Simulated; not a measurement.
# HoSn3, r2SCAN: a self-consistent calculation at fixed positions

Program: an electronic-structure code (development build), plane waves with its own PAW datasets. The cell is strained, with displaced atoms. It was generated, and needn't be a real material.

## Input

Lengths are in Å, energies in eV and positions fractional. Keys for the starting density, mixing and convergence are left out.

```yaml
crystal:
  lattice:
    - [4.550103, 0.038552, 0.014679]
    - [0.038552, 4.505631, 0.024414]
    - [0.014679, 0.024414, 4.518878]
  atoms:
    - { symbol: Ho, position: [0.003117, 0.000513, 0.000228] }
    - { symbol: Sn, position: [0.994051, 0.504526, 0.507554] }
    - { symbol: Sn, position: [0.497726, 0.99362, 0.517439] }
    - { symbol: Sn, position: [0.518656, 0.501169, 0.0035] }
kpoints:
  mp_grid: { grid: [4, 4, 4], shift: [0.5, 0.0, 0.5] }
magnetization:
  spin_polarized: false
scf:
  occupations: { method: fermi_dirac }
  lower_state_search: standard
hamiltonian:
  pseudopotentials: { kind: paw }
  xc: r2scan
basis:
  ecutwfc: 500
```

## Result

- Free energy: -29445.5346 eV per cell, -7361.3837 eV per atom (its zero depends on the PAW datasets)
- Energy extrapolated to zero smearing: -29445.3588 eV per cell
- Valence electrons: 63
- k-points at the start of the run: 32
- Spin: not polarised

Electrons near each atom are the smooth valence density's integral over a sphere (radii in Å: Ho 1.40, Sn 1.40). The spheres may overlap, only waves up to 11 Å⁻¹ are summed, and the values aren't ionic charges.

| Atom | Electrons |
|---|---|
| Ho 1 | 19.03 |
| Sn 2 | 12.34 |
| Sn 3 | 12.34 |
| Sn 4 | 12.34 |

Long-wave Fourier components of the smooth valence density, as its integral over the cell times exp(-iG·r), in electrons:

| h k l | d, Å | Re | Im |
|---|---|---|---|
| 1 0 0 | 4.550 | 6.22 | 1.17 |
| 0 0 1 | 4.519 | 6.22 | 1.42 |
| 0 1 0 | 4.505 | 6.13 | 0.75 |
| 1 1 0 | 3.229 | 5.43 | -1.94 |
| 1 0 1 | 3.216 | 5.53 | 0.18 |
| 0 1 1 | 3.208 | 5.46 | 0.15 |
| 1 0 -1 | 3.196 | 5.47 | 0.89 |
| 1 -1 0 | 3.174 | 5.40 | -1.51 |
| 0 1 -1 | 3.173 | 5.52 | -1.27 |
| 1 1 1 | 2.642 | 34.0 | -2.02 |
| 1 1 -1 | 2.612 | 33.5 | 0.58 |
| 1 -1 -1 | 2.601 | 33.4 | 0.59 |
| 1 -1 1 | 2.594 | 33.3 | -1.97 |
| 2 0 0 | 2.275 | 28.9 | -1.20 |

This state isn't known to be the ground state.
